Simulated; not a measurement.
# Mg2Ba2Ge2, BLYP: a self-consistent calculation at fixed positions

Program: an electronic-structure code (development build), plane waves with its own PAW datasets. The cell is strained, with displaced atoms. It was generated, and needn't be a real material.

## Input

Lengths are in Å, energies in eV and positions fractional. Keys for the starting density, mixing and convergence are left out.

```yaml
crystal:
  lattice:
    - [4.680588, 0.011376, -0.006121]
    - [0.011376, 4.639384, -0.009011]
    - [-0.010448, -0.015381, 7.98073]
  atoms:
    - { symbol: Mg, position: [0.002471, 0.983181, 0.00116] }
    - { symbol: Mg, position: [0.514938, 0.513093, 0.001982] }
    - { symbol: Ba, position: [0.504653, 0.99738, 0.658752] }
    - { symbol: Ba, position: [0.992435, 0.512169, 0.340407] }
    - { symbol: Ge, position: [0.513201, 0.005561, 0.210675] }
    - { symbol: Ge, position: [0.99999, 0.50146, 0.799317] }
kpoints:
  mp_grid: { grid: [4, 4, 3], shift: [0.0, 0.0, 0.5] }
magnetization:
  spin_polarized: false
scf:
  occupations: { method: fermi_dirac }
  lower_state_search: "off"
hamiltonian:
  pseudopotentials: { kind: paw }
  xc: blyp
basis:
  ecutwfc: 420
```

## Result

- Free energy: -24403.8844 eV per cell, -4067.3141 eV per atom (its zero depends on the PAW datasets)
- Energy extrapolated to zero smearing: -24403.8689 eV per cell
- Valence electrons: 68
- k-points at the start of the run: 26
- Spin: not polarised

Electrons near each atom are the smooth valence density's integral over a sphere (radii in Å: Mg 1.40, Ba 1.40, Ge 1.40). The spheres may overlap, only waves up to 11 Å⁻¹ are summed, and the values aren't ionic charges.

| Atom | Electrons |
|---|---|
| Mg 1 | 8.93 |
| Mg 2 | 8.92 |
| Ba 3 | 7.37 |
| Ba 4 | 7.39 |
| Ge 5 | 12.95 |
| Ge 6 | 12.96 |

Long-wave Fourier components of the smooth valence density, as the integral over the cell of the density times exp(-iG·r), in electrons:

| h k l | d, Å | Re | Im |
|---|---|---|---|
| 0 0 1 | 7.981 | 17.0 | -0.44 |
| 1 0 0 | 4.681 | 0.08 | 2.12 |
| 0 1 0 | 4.639 | -0.01 | 1.83 |
| 1 0 -1 | 4.042 | -0.25 | -12.4 |
| 1 0 1 | 4.033 | 1.76 | 13.7 |
| 0 1 -1 | 4.018 | -0.53 | 14.2 |
| 0 1 1 | 4.004 | -0.94 | -11.8 |
| 0 0 2 | 3.990 | -7.80 | 0.88 |
| 1 1 0 | 3.303 | -13.9 | 0.85 |
| 1 -1 0 | 3.287 | -13.8 | -0.89 |
| 1 1 -1 | 3.057 | 11.7 | -0.36 |
| 1 1 1 | 3.047 | 13.8 | -0.42 |
| 1 0 -2 | 3.041 | 0.28 | -17.0 |
| 1 -1 1 | 3.040 | 12.8 | -0.72 |

This state isn't known to be the ground state.
